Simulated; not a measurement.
# Rh2Si2La, PBE with spin-orbit coupling: a self-consistent calculation at fixed positions

Program: an electronic-structure code (development build), plane waves with its own PAW datasets. The cell is a known structure type with other elements put in, at an estimated volume. It was generated, and needn't be a real material.

## Input

Lengths are in Å, energies in eV and positions fractional. Keys for the starting density, mixing and convergence are left out.

```yaml
crystal:
  lattice:
    - [0.0, 4.167573, 0.0]
    - [4.167573, 0.0, 0.0]
    - [2.083787, 2.083787, -4.992206]
  atoms:
    - { symbol: Rh, position: [0.75, 0.25, 0.5] }
    - { symbol: Rh, position: [0.25, 0.75, 0.5] }
    - { symbol: Si, position: [0.375, 0.375, 0.25] }
    - { symbol: Si, position: [0.625, 0.625, 0.75] }
    - { symbol: La, position: [0.0, 0.0, 0.0] }
kpoints:
  mp_grid: { grid: [5, 5, 4], shift: [0.0, 0.0, 0.5] }
magnetization:
  noncollinear: true
  spin_orbit: true
scf:
  occupations: { method: gaussian, width: 0.0313 }
hamiltonian:
  pseudopotentials: { kind: paw_fr }
  xc: pbe
basis:
  ecutwfc: 420
```

## Result

- Free energy: -20341.7192 eV per cell, -4068.3438 eV per atom (its zero depends on the PAW datasets)
- Energy extrapolated to zero smearing: -20341.7182 eV per cell
- Valence electrons: 53
- k-points at the start of the run: 30
- Spin: spinor wavefunctions, with every site's spin moment under 0.01 μB

Electrons near each atom are the smooth valence density's integral over a sphere (radii in Å: Rh 1.40, Si 1.40, La 1.40). The spheres may overlap, only waves up to 11 Å⁻¹ are summed, and the values aren't ionic charges.

| Atom | Electrons |
|---|---|
| Rh 1 | 16.49 |
| Rh 2 | 16.49 |
| Si 3 | 3.77 |
| Si 4 | 3.77 |
| La 5 | 8.27 |

Long-wave Fourier components of the smooth valence density, as its integral over the cell times exp(-iG·r), in electrons:

| h k l | d, Å | Re | Im |
|---|---|---|---|
| 0 0 1 | 4.992 | -21.1 | 0.00 |
| 0 1 0 | 3.846 | 3.10 | 0.00 |
| 0 1 1 | 3.846 | 3.10 | 0.00 |
| 1 0 0 | 3.846 | 3.10 | 0.00 |
| 1 0 1 | 3.846 | 3.10 | 0.00 |
| 1 1 1 | 2.947 | -15.3 | 0.00 |
| 1 -1 0 | 2.947 | -15.2 | 0.00 |
| 0 1 2 | 2.601 | 3.93 | 0.00 |
| 0 1 -1 | 2.601 | 3.93 | 0.00 |
| 1 0 2 | 2.601 | 3.93 | 0.00 |
| 1 0 -1 | 2.601 | 3.93 | 0.00 |
| 1 1 2 | 2.538 | 21.0 | 0.00 |
| 1 1 0 | 2.538 | 21.0 | 0.00 |
| 1 -1 1 | 2.538 | 21.0 | 0.00 |

This state isn't known to be the ground state.
